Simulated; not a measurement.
# O6Ti2Hg2, HSE06: a self-consistent calculation at fixed positions

Program: an electronic-structure code (development build), plane waves with its own PAW datasets. The cell is strained, with displaced atoms. It was generated, and needn't be a real material.

## Input

Lengths are in Å, energies in eV and positions fractional. Keys for the starting density, mixing and convergence are left out.

```yaml
crystal:
  lattice:
    - [2.68826, 4.75582, -0.045261]
    - [-2.698558, 4.761766, -0.030177]
    - [-2.707843, 1.55251, 4.550768]
  atoms:
    - { symbol: O, position: [0.671406, 0.08251, 0.730947] }
    - { symbol: O, position: [0.253205, 0.904564, 0.74719] }
    - { symbol: O, position: [0.84477, 0.493932, 0.763367] }
    - { symbol: O, position: [0.750508, 0.076555, 0.276893] }
    - { symbol: O, position: [0.338833, 0.903023, 0.272349] }
    - { symbol: O, position: [0.162315, 0.490739, 0.259194] }
    - { symbol: Ti, position: [0.979259, 0.019696, 0.004829] }
    - { symbol: Ti, position: [0.497648, 0.003678, 0.479968] }
    - { symbol: Hg, position: [0.232427, 0.518652, 0.743248] }
    - { symbol: Hg, position: [0.742127, 0.498644, 0.255568] }
kpoints:
  mp_grid: { grid: [2, 3, 2], shift: [0, 0, 0] }
magnetization:
  spin_polarized: false
scf:
  occupations: { method: gaussian, width: 0.0104 }
hamiltonian:
  pseudopotentials: { kind: paw }
  xc: hse06
total_charge: 2
basis:
  ecutwfc: 420
```

## Result

The hybrid ran on the mesh above. Its free energy and density were then corrected to a 4×5×4 mesh, by adding the change that a PBE run showed between the two meshes.

- Free energy: -36058.4173 eV per cell, -3605.8417 eV per atom (its zero depends on the PAW datasets)
- Valence electrons: 98
- k-points at the start of the run: 8
- Spin: not polarised

Electrons near each atom are the smooth valence density's integral over a sphere (radii in Å: O 0.95, Ti 1.40, Hg 1.40). The spheres may overlap, only waves up to 11 Å⁻¹ are summed, and the values aren't ionic charges.

| Atom | Electrons |
|---|---|
| O 1 | 5.54 |
| O 2 | 5.51 |
| O 3 | 5.63 |
| O 4 | 5.68 |
| O 5 | 5.64 |
| O 6 | 5.57 |
| Ti 7 | 11.11 |
| Ti 8 | 11.79 |
| Hg 9 | 18.28 |
| Hg 10 | 18.28 |

Long-wave Fourier components of the smooth valence density, as its integral over the cell times exp(-iG·r), in electrons:

| h k l | d, Å | Re | Im |
|---|---|---|---|
| 0 0 1 | 4.555 | -3.43 | -1.37 |
| 1 1 0 | 4.516 | 0.90 | 0.28 |
| 0 1 1 | 4.434 | -2.92 | -2.04 |
| 1 0 0 | 4.413 | 1.19 | 1.18 |
| 1 0 -1 | 3.886 | -5.03 | -2.30 |
| 1 1 1 | 3.876 | -6.34 | -0.72 |
| 0 1 0 | 3.873 | -5.73 | 0.75 |
| 1 1 -1 | 2.796 | 30.2 | -1.55 |
| 0 1 2 | 2.758 | 30.0 | -1.16 |
| 1 0 1 | 2.744 | 30.6 | 3.74 |
| 1 2 1 | 2.736 | 24.9 | -1.26 |
| 2 1 0 | 2.731 | 24.6 | 3.25 |
| 1 -1 -1 | 2.693 | 26.2 | 3.79 |
| 1 0 -2 | 2.374 | 0.51 | 2.15 |

This state isn't known to be the ground state.
